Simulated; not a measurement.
# Ni2Ta2N2, PBE: a self-consistent calculation at fixed positions

Program: an electronic-structure code (development build), plane waves with its own PAW datasets. The cell is a known structure type with other elements put in, at an estimated volume. It was generated, and needn't be a real material.

## Input

Lengths are in Å, energies in eV and positions fractional. Keys for the starting density, mixing and convergence are left out.

```yaml
crystal:
  lattice:
    - [2.941865, 0.0, 0.0]
    - [0.0, 2.941865, 0.0]
    - [0.0, 0.0, 7.447759]
  atoms:
    - { symbol: Ni, position: [0.0, 0.5, 0.9] }
    - { symbol: Ni, position: [0.5, 0.0, 0.1] }
    - { symbol: Ta, position: [0.0, 0.5, 0.335] }
    - { symbol: Ta, position: [0.5, 0.0, 0.665] }
    - { symbol: "N", position: [0.0, 0.5, 0.617] }
    - { symbol: "N", position: [0.5, 0.0, 0.383] }
kpoints:
  mp_grid: { grid: [6, 6, 3], shift: [0.5, 0.5, 0.5] }
magnetization:
  spin_polarized: false
scf:
  occupations: { method: fermi_dirac }
  lower_state_search: "off"
hamiltonian:
  pseudopotentials: { kind: paw }
  xc: pbe
basis:
  ecutwfc: 420
```

## Result

- Free energy: -32315.4848 eV per cell, -5385.9141 eV per atom (its zero depends on the PAW datasets)
- Energy extrapolated to zero smearing: -32315.4261 eV per cell
- Valence electrons: 72
- k-points at the start of the run: 12
- Spin: not polarised

Electrons near each atom are the smooth valence density's integral over a sphere (radii in Å: Ni 1.38, Ta 1.40, N 1.02). The spheres may overlap, only waves up to 11 Å⁻¹ are summed, and the values aren't ionic charges.

| Atom | Electrons |
|---|---|
| Ni 1 | 17.87 |
| Ni 2 | 17.87 |
| Ta 3 | 11.88 |
| Ta 4 | 11.88 |
| N 5 | 5.26 |
| N 6 | 5.26 |

Long-wave Fourier components of the smooth valence density, as its integral over the cell times exp(-iG·r), in electrons:

| h k l | d, Å | Re | Im |
|---|---|---|---|
| 0 0 1 | 7.448 | 9.17 | 0.00 |
| 0 0 2 | 3.724 | 2.16 | 0.00 |
| 0 1 1 | 2.736 | 0.00 | -9.40 |
| 0 1 -1 | 2.736 | 0.00 | 9.40 |
| 1 0 1 | 2.736 | 0.00 | 9.40 |
| 1 0 -1 | 2.736 | 0.00 | -9.40 |
| 0 0 3 | 2.483 | 5.90 | 0.00 |
| 0 1 2 | 2.308 | 0.00 | -24.9 |
| 0 1 -2 | 2.308 | 0.00 | 24.9 |
| 1 0 2 | 2.308 | 0.00 | 24.9 |
| 1 0 -2 | 2.308 | 0.00 | -24.9 |
| 1 1 0 | 2.080 | -33.5 | 0.00 |
| 1 -1 0 | 2.080 | -33.5 | 0.00 |
| 1 1 1 | 2.003 | -10.2 | 0.00 |

This state isn't known to be the ground state.
